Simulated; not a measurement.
# La2Si6Re2, r2SCAN: a self-consistent calculation at fixed positions

Program: an electronic-structure code (development build), plane waves with its own PAW datasets. The cell is a known structure type with other elements put in, at an estimated volume. It was generated, and needn't be a real material.

## Input

Lengths are in Å, energies in eV and positions fractional. Keys for the starting density, mixing and convergence are left out.

```yaml
crystal:
  lattice:
    - [5.98707, 0.0, 0.0]
    - [-2.993535, 5.184958, 0.0]
    - [0.0, 0.0, 6.001205]
  atoms:
    - { symbol: La, position: [0.3333, 0.6667, 0.25] }
    - { symbol: La, position: [0.6666, 0.3333, 0.75] }
    - { symbol: Si, position: [0.774, 0.548, 0.25] }
    - { symbol: Si, position: [0.226, 0.774, 0.75] }
    - { symbol: Si, position: [0.452, 0.226, 0.25] }
    - { symbol: Si, position: [0.226, 0.452, 0.75] }
    - { symbol: Si, position: [0.774, 0.226, 0.25] }
    - { symbol: Si, position: [0.548, 0.774, 0.75] }
    - { symbol: Re, position: [0.0, 0.0, 0.0] }
    - { symbol: Re, position: [0.0, 0.0, 0.5] }
kpoints:
  mp_grid: { grid: [4, 4, 3], shift: [0.0, 0.0, 0.5] }
magnetization:
  spin_polarized: false
scf:
  occupations: { method: fermi_dirac }
  lower_state_search: "off"
hamiltonian:
  pseudopotentials: { kind: paw }
  xc: r2scan
basis:
  ecutwfc: 500
```

## Result

- Free energy: -38120.8803 eV per cell, -3812.0880 eV per atom (its zero depends on the PAW datasets)
- Energy extrapolated to zero smearing: -38120.8026 eV per cell
- Valence electrons: 76
- k-points at the start of the run: 14
- Spin: not polarised

Electrons near each atom are the smooth valence density's integral over a sphere (radii in Å: La 1.40, Si 1.40, Re 1.40). The spheres may overlap, only waves up to 11 Å⁻¹ are summed, and the values aren't ionic charges.

| Atom | Electrons |
|---|---|
| La 1 | 8.25 |
| La 2 | 8.25 |
| Si 3 | 4.30 |
| Si 4 | 4.30 |
| Si 5 | 4.30 |
| Si 6 | 4.30 |
| Si 7 | 4.30 |
| Si 8 | 4.30 |
| Re 9 | 13.33 |
| Re 10 | 13.33 |

Long-wave Fourier components of the smooth valence density, as its integral over the cell times exp(-iG·r), in electrons:

| h k l | d, Å | Re | Im |
|---|---|---|---|
| 0 1 0 | 5.185 | 13.2 | 0.00 |
| 1 0 0 | 5.185 | 13.2 | 0.00 |
| 1 -1 0 | 5.185 | 13.2 | 0.00 |
| 0 1 1 | 3.923 | 3.40 | 0.00 |
| 0 1 -1 | 3.923 | -3.40 | 0.00 |
| 1 0 1 | 3.923 | -3.40 | 0.00 |
| 1 0 -1 | 3.923 | 3.40 | 0.00 |
| 1 -1 1 | 3.923 | 3.40 | 0.00 |
| 1 -1 -1 | 3.923 | -3.40 | 0.00 |
| 0 0 2 | 3.001 | 1.81 | 0.00 |
| 1 1 0 | 2.994 | 24.7 | 0.00 |
| 1 -2 0 | 2.994 | 24.7 | 0.00 |
| 2 -1 0 | 2.994 | 24.7 | 0.01 |
| 0 1 2 | 2.597 | 17.9 | 0.00 |

This state isn't known to be the ground state.
